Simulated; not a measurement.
# P2In2, a composed functional: a self-consistent calculation at fixed positions

Program: an electronic-structure code (development build), plane waves with its own PAW datasets. The cell is disordered. It was generated, and needn't be a real material.

## Input

Lengths are in Å, energies in eV and positions fractional. Keys for the starting density, mixing and convergence are left out.

```yaml
crystal:
  lattice:
    - [5.379885, 0.641721, 0.021361]
    - [0.312364, 4.799917, -0.722909]
    - [0.027508, -0.957838, 4.360476]
  atoms:
    - { symbol: P, position: [0.850269, 0.247145, 0.996132] }
    - { symbol: P, position: [0.106194, 0.662796, 0.926541] }
    - { symbol: In, position: [0.323447, 0.157629, 0.34329] }
    - { symbol: In, position: [0.606236, 0.701642, 0.668109] }
kpoints:
  mp_grid: { grid: [4, 4, 4], shift: [0.0, 0.5, 0.0] }
magnetization:
  spin_polarized: false
scf:
  occupations: { method: fermi_dirac }
  lower_state_search: "off"
hamiltonian:
  pseudopotentials: { kind: paw }
  xc: { exchange: { rpw86: 0.68, rpbe: 0.32 }, correlation: lyp }
basis:
  ecutwfc: 420
```

## Result

- Free energy: -12791.6507 eV per cell, -3197.9127 eV per atom (its zero depends on the PAW datasets)
- Energy extrapolated to zero smearing: -12791.6157 eV per cell
- Valence electrons: 36
- k-points at the start of the run: 32
- Spin: not polarised

Electrons near each atom are the smooth valence density's integral over a sphere (radii in Å: P 1.39, In 1.40). The spheres may overlap, only waves up to 11 Å⁻¹ are summed, and the values aren't ionic charges.

| Atom | Electrons |
|---|---|
| P 1 | 4.09 |
| P 2 | 4.14 |
| In 3 | 11.35 |
| In 4 | 11.35 |

Long-wave Fourier components of the smooth valence density, as its integral over the cell times exp(-iG·r), in electrons:

| h k l | d, Å | Re | Im |
|---|---|---|---|
| 1 0 0 | 5.322 | -8.04 | -2.23 |
| 0 1 0 | 4.465 | 0.85 | 0.70 |
| 0 0 1 | 4.165 | -4.40 | 1.72 |
| 0 1 -1 | 3.803 | 12.1 | 6.35 |
| 1 1 0 | 3.786 | -9.57 | -8.30 |
| 1 0 1 | 3.368 | -2.02 | 0.32 |
| 1 1 -1 | 3.270 | 2.96 | 0.56 |
| 1 0 -1 | 3.199 | 17.3 | 3.77 |
| 1 -1 0 | 3.143 | 6.93 | -1.84 |
| 1 -1 1 | 2.944 | -16.6 | 3.46 |
| 2 0 0 | 2.661 | -2.54 | -1.19 |
| 0 1 1 | 2.613 | -12.1 | -5.34 |
| 2 1 0 | 2.501 | 9.26 | 10.3 |
| 1 1 1 | 2.490 | 9.49 | 6.88 |

This state isn't known to be the ground state.
